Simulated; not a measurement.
# Os2MoSi2Ir2Y2, LDA: a self-consistent calculation at fixed positions

Program: an electronic-structure code (development build), plane waves with its own PAW datasets. The cell is a stack of two films. It was generated, and needn't be a real material.

## Input

Lengths are in Å, energies in eV and positions fractional. Keys for the starting density, mixing and convergence are left out.

```yaml
crystal:
  lattice:
    - [3.713114, 0.007941, -0.001644]
    - [0.007941, 3.70744, 0.00785]
    - [-0.005332, 0.025463, 12.254815]
  atoms:
    - { symbol: Os, position: [0.398154, 0.557116, 0.277359] }
    - { symbol: Os, position: [0.877398, 0.051099, 0.279064] }
    - { symbol: Mo, position: [0.405033, 0.066589, 0.059425] }
    - { symbol: Si, position: [0.918577, 0.577572, 0.164334] }
    - { symbol: Si, position: [0.396051, 0.045664, 0.38381] }
    - { symbol: Ir, position: [0.405259, 0.53633, 0.528026] }
    - { symbol: Ir, position: [0.392786, 0.519806, 0.779365] }
    - { symbol: "Y", position: [0.920538, 0.016405, 0.654826] }
    - { symbol: "Y", position: [0.900942, 0.017116, 0.902287] }
kpoints:
  mp_grid: { grid: [5, 5, 2], shift: [0.0, 0.5, 0.5] }
magnetization:
  spin_polarized: false
scf:
  occupations: { method: gaussian, width: 0.075 }
  lower_state_search: "off"
hamiltonian:
  pseudopotentials: { kind: paw }
  xc: lda
basis:
  ecutwfc: 420
```

## Result

- Free energy: -59111.9523 eV per cell, -6567.9947 eV per atom (its zero depends on the PAW datasets)
- Energy extrapolated to zero smearing: -59111.9348 eV per cell
- Valence electrons: 110
- k-points at the start of the run: 25
- Spin: not polarised

Electrons near each atom are the smooth valence density's integral over a sphere (radii in Å: Os 1.40, Mo 1.40, Si 1.40, Ir 1.40, Y 1.40). The spheres may overlap, only waves up to 11 Å⁻¹ are summed, and the values aren't ionic charges.

| Atom | Electrons |
|---|---|
| Os 1 | 15.59 |
| Os 2 | 15.60 |
| Mo 3 | 12.48 |
| Si 4 | 4.30 |
| Si 5 | 4.69 |
| Ir 6 | 15.82 |
| Ir 7 | 15.84 |
| Y 8 | 8.93 |
| Y 9 | 9.15 |

Long-wave Fourier components of the smooth valence density, as its integral over the cell times exp(-iG·r), in electrons:

| h k l | d, Å | Re | Im |
|---|---|---|---|
| 0 0 1 | 12.255 | -4.32 | -7.29 |
| 0 0 2 | 6.127 | -18.4 | 2.21 |
| 0 0 3 | 4.085 | 2.78 | 13.4 |
| 1 0 0 | 3.713 | -16.6 | -11.5 |
| 0 1 0 | 3.707 | -1.60 | -0.25 |
| 1 0 -1 | 3.554 | 0.68 | 2.34 |
| 0 1 1 | 3.553 | 14.7 | -12.7 |
| 1 0 1 | 3.553 | 6.47 | 2.60 |
| 0 1 -1 | 3.544 | 17.8 | 2.21 |
| 0 1 2 | 3.178 | 5.01 | -4.83 |
| 1 0 -2 | 3.177 | -2.98 | -6.04 |
| 1 0 2 | 3.174 | -8.01 | -1.63 |
| 0 1 -2 | 3.166 | 7.05 | 0.65 |
| 0 0 4 | 3.064 | 20.2 | -25.2 |

This state isn't known to be the ground state.
